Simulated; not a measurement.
# VO3Y, PBEsol +U with spin-orbit coupling: a self-consistent calculation at fixed positions

Program: an electronic-structure code (development build), plane waves with its own PAW datasets. The cell is a known structure type with other elements put in, at an estimated volume, with no exact symmetry. It was generated, and needn't be a real material.

## Input

Lengths are in Å, energies in eV and positions fractional. Keys for the starting density, mixing and convergence are left out.

```yaml
crystal:
  lattice:
    - [3.94434501, 0.0, 0.0]
    - [0.0, 3.94434501, 0.0]
    - [0.0, 0.0, 3.94434501]
  atoms:
    - { symbol: V, position: [0.997130879, 0.994567751, 0.012607391] }
    - { symbol: O, position: [0.497117402, 0.979690353, 0.996519227] }
    - { symbol: O, position: [0.993665389, 0.48442902, 0.982354055] }
    - { symbol: O, position: [0.024531937, 0.008074599, 0.541239914] }
    - { symbol: "Y", position: [0.511658283, 0.503464216, 0.4826529] }
kpoints:
  mp_grid: { grid: [5, 5, 5], shift: [0.0, 0.0, 0.0] }
magnetization:
  noncollinear: true
  spin_orbit: true
scf:
  occupations: { method: fermi_dirac, width: 0.0252 }
hamiltonian:
  pseudopotentials: { kind: paw_fr }
  xc: pbesol
  hubbard:
    projectors: all-electron-ortho-atomic
    sites: [{ species: V, l: d, u_eff: 6.33 }]
basis:
  ecutwfc: 420
```

## Result

- Free energy: -8363.9531 eV per cell, -1672.7906 eV per atom (its zero depends on the PAW datasets)
- Energy extrapolated to zero smearing: -8363.9531 eV per cell
- Valence electrons: 42
- k-points at the start of the run: 63
- Spin: spinor wavefunctions, with every site's spin moment under 0.01 μB

Electrons near each atom are the smooth valence density's integral over a sphere (radii in Å: V 1.40, O 0.95, Y 1.40). The spheres may overlap, only waves up to 11 Å⁻¹ are summed, and the values aren't ionic charges.

| Atom | Electrons |
|---|---|
| V 1 | 13.15 |
| O 2 | 5.70 |
| O 3 | 5.70 |
| O 4 | 5.70 |
| Y 5 | 8.54 |

Eigenvalues of the Hubbard occupation matrices (spin and orbital together):

- V 1 3d: 0.09 0.09 0.09 0.09 0.23 0.23 0.23 0.23 0.98 0.98

Long-wave Fourier components of the smooth valence density, as its integral over the cell times exp(-iG·r), in electrons:

| h k l | d, Å | Re | Im |
|---|---|---|---|
| 0 0 1 | 3.944 | 8.31 | 0.51 |
| 0 1 0 | 3.944 | 8.13 | 0.38 |
| 1 0 0 | 3.944 | 8.12 | -0.01 |
| 0 1 1 | 2.789 | 8.45 | 1.12 |
| 0 1 -1 | 2.789 | 8.20 | -0.12 |
| 1 0 1 | 2.789 | 8.53 | 1.91 |
| 1 0 -1 | 2.789 | 8.12 | -0.84 |
| 1 1 0 | 2.789 | 8.20 | -2.15 |
| 1 -1 0 | 2.789 | 8.24 | -0.09 |
| 1 1 1 | 2.277 | -7.17 | -0.10 |
| 1 1 -1 | 2.277 | -7.65 | 0.85 |
| 1 -1 1 | 2.277 | -7.47 | 0.57 |
| 1 -1 -1 | 2.277 | -7.55 | 1.50 |
| 0 0 2 | 1.972 | 16.6 | -0.99 |

A later search on this cell and these settings reached a lower state, so the state above isn't the ground state.
